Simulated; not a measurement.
# DyRu3C2, PBE +U: a self-consistent calculation at fixed positions

Program: an electronic-structure code (development build), plane waves with its own PAW datasets. The cell is a known structure type with other elements put in, then strained and with its atoms displaced. It was generated, and needn't be a real material.

## Input

Lengths are in Å, energies in eV and positions fractional. Keys for the starting density, mixing and convergence are left out.

```yaml
crystal:
  lattice:
    - [5.466462, 0.013642, 0.001486]
    - [-2.721417, 4.634879, -0.004537]
    - [0.000816, -0.002405, 2.974925]
  atoms:
    - { symbol: Dy, position: [0.956716, 0.009804, 0.023046], spin: 5.0 }
    - { symbol: Ru, position: [0.496635, 0.990037, 0.506119], spin: 2.0 }
    - { symbol: Ru, position: [0.543844, 0.507695, 0.481505], spin: 2.0 }
    - { symbol: Ru, position: [0.012285, 0.512901, 0.556245], spin: 2.0 }
    - { symbol: C, position: [0.358621, 0.664294, 0.046118] }
    - { symbol: C, position: [0.6655, 0.312211, 0.98127] }
kpoints:
  mp_grid: { grid: [4, 4, 6], shift: [0.0, 0.0, 0.0] }
magnetization:
  spin_polarized: true
scf:
  occupations: { method: fermi_dirac }
hamiltonian:
  pseudopotentials: { kind: paw }
  xc: pbe
  hubbard:
    projectors: all-electron-ortho-atomic
    sites:
      - { species: Dy, l: f, u_eff: 3.68 }
      - { species: Ru, l: d, u_eff: 2.78 }
basis:
  ecutwfc: 420
```

## Result

- Free energy: -28734.2351 eV per cell, -4789.0392 eV per atom (its zero depends on the PAW datasets)
- Energy extrapolated to zero smearing: -28734.2062 eV per cell
- Valence electrons: 76
- k-points at the start of the run: 52
- Spin: collinear
- Total spin moment of the cell: about 5.0 μB

Electrons near each atom are the smooth valence density's integral over a sphere (radii in Å: Dy 1.40, Ru 1.40, C 1.06). The spheres may overlap, only waves up to 11 Å⁻¹ are summed, and the values aren't ionic charges. The spin moments are the program's own, from other spheres that don't overlap.

| Atom | Electrons | Spin moment, μB |
|---|---|---|
| Dy 1 | 17.94 | 4.97 |
| Ru 2 | 15.78 | -0.01 |
| Ru 3 | 15.71 | -0.01 |
| Ru 4 | 15.59 | -0.01 |
| C 5 | 3.87 | 0.00 |
| C 6 | 3.96 | 0.00 |

Long-wave Fourier components of the smooth valence density, as its integral over the cell times exp(-iG·r), in electrons:

| h k l | d, Å | Re | Im |
|---|---|---|---|
| 1 0 0 | 4.721 | -0.55 | 6.86 |
| 1 -1 0 | 4.700 | -1.05 | 3.30 |
| 0 1 0 | 4.642 | 0.33 | 1.29 |
| 0 0 1 | 2.975 | -11.5 | 0.41 |
| 2 -1 0 | 2.733 | 5.61 | 10.5 |
| 1 1 0 | 2.699 | 6.00 | 0.33 |
| 1 -2 0 | 2.687 | 5.73 | 6.72 |
| 1 0 -1 | 2.517 | 16.2 | -0.50 |
| 1 0 1 | 2.517 | 16.8 | 3.79 |
| 1 -1 1 | 2.515 | 17.2 | -0.27 |
| 1 -1 -1 | 2.512 | 15.2 | 10.7 |
| 0 1 -1 | 2.506 | 16.1 | 0.56 |
| 0 1 1 | 2.503 | 16.9 | -5.25 |
| 2 0 0 | 2.360 | 28.5 | 0.76 |

This state isn't known to be the ground state. An open f shell has many self-consistent states, and a run often ends in a higher one.
